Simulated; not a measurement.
# Cr2O4, PBE +U: a self-consistent calculation at fixed positions

Program: an electronic-structure code (development build), plane waves with its own PAW datasets. The cell is a known structure type with other elements put in, at an estimated volume. It was generated, and needn't be a real material.

## Input

Lengths are in Å, energies in eV and positions fractional. Keys for the starting density, mixing and convergence are left out.

```yaml
crystal:
  lattice:
    - [4.52544135, 0.0, 0.0]
    - [0.0, 4.52544135, 0.0]
    - [0.0, 0.0, 2.97480646]
  atoms:
    - { symbol: Cr, position: [0.0, 0.0, 0.0], spin: 2.0 }
    - { symbol: Cr, position: [0.5, 0.5, 0.5], spin: 2.0 }
    - { symbol: O, position: [0.304, 0.304, 0.0] }
    - { symbol: O, position: [0.696, 0.696, 0.0] }
    - { symbol: O, position: [0.804, 0.196, 0.5] }
    - { symbol: O, position: [0.196, 0.804, 0.5] }
kpoints:
  mp_grid: { grid: [4, 4, 6], shift: [0.5, 0.5, 0.5] }
magnetization:
  spin_polarized: true
scf:
  occupations: { method: fermi_dirac }
hamiltonian:
  pseudopotentials: { kind: paw }
  xc: pbe
  hubbard:
    projectors: all-electron-ortho-atomic
    sites: [{ species: Cr, l: d, u_eff: 4.59 }]
basis:
  ecutwfc: 420
```

## Result

- Free energy: -9019.5451 eV per cell, -1503.2575 eV per atom (its zero depends on the PAW datasets)
- Energy extrapolated to zero smearing: -9019.5149 eV per cell
- Valence electrons: 52
- k-points at the start of the run: 9
- Spin: collinear
- Total spin moment of the cell: about 4.0 μB

Electrons near each atom are the smooth valence density's integral over a sphere (radii in Å: Cr 1.40, O 0.95). The spheres may overlap, only waves up to 11 Å⁻¹ are summed, and the values aren't ionic charges. The spin moments are the program's own, from other spheres that don't overlap.

| Atom | Electrons | Spin moment, μB |
|---|---|---|
| Cr 1 | 14.28 | 2.21 |
| Cr 2 | 14.28 | 2.21 |
| O 3 | 5.69 | -0.33 |
| O 4 | 5.69 | -0.33 |
| O 5 | 5.69 | -0.33 |
| O 6 | 5.69 | -0.33 |

Long-wave Fourier components of the smooth valence density, as its integral over the cell times exp(-iG·r), in electrons:

| h k l | d, Å | Re | Im |
|---|---|---|---|
| 1 1 0 | 3.200 | 21.1 | 0.00 |
| 1 -1 0 | 3.200 | 21.1 | 0.00 |
| 0 1 1 | 2.486 | 10.9 | 0.00 |
| 0 1 -1 | 2.486 | 10.9 | 0.00 |
| 1 0 1 | 2.486 | 10.9 | 0.00 |
| 1 0 -1 | 2.486 | 10.9 | 0.00 |
| 0 2 0 | 2.263 | 3.99 | 0.00 |
| 2 0 0 | 2.263 | 3.99 | 0.00 |
| 1 1 1 | 2.179 | -11.9 | 0.00 |
| 1 1 -1 | 2.179 | -11.9 | 0.00 |
| 1 -1 1 | 2.179 | 11.9 | 0.00 |
| 1 -1 -1 | 2.179 | 11.9 | 0.00 |
| 1 2 0 | 2.024 | 7.29 | 0.00 |
| 1 -2 0 | 2.024 | -7.29 | 0.00 |

This state isn't known to be the ground state.
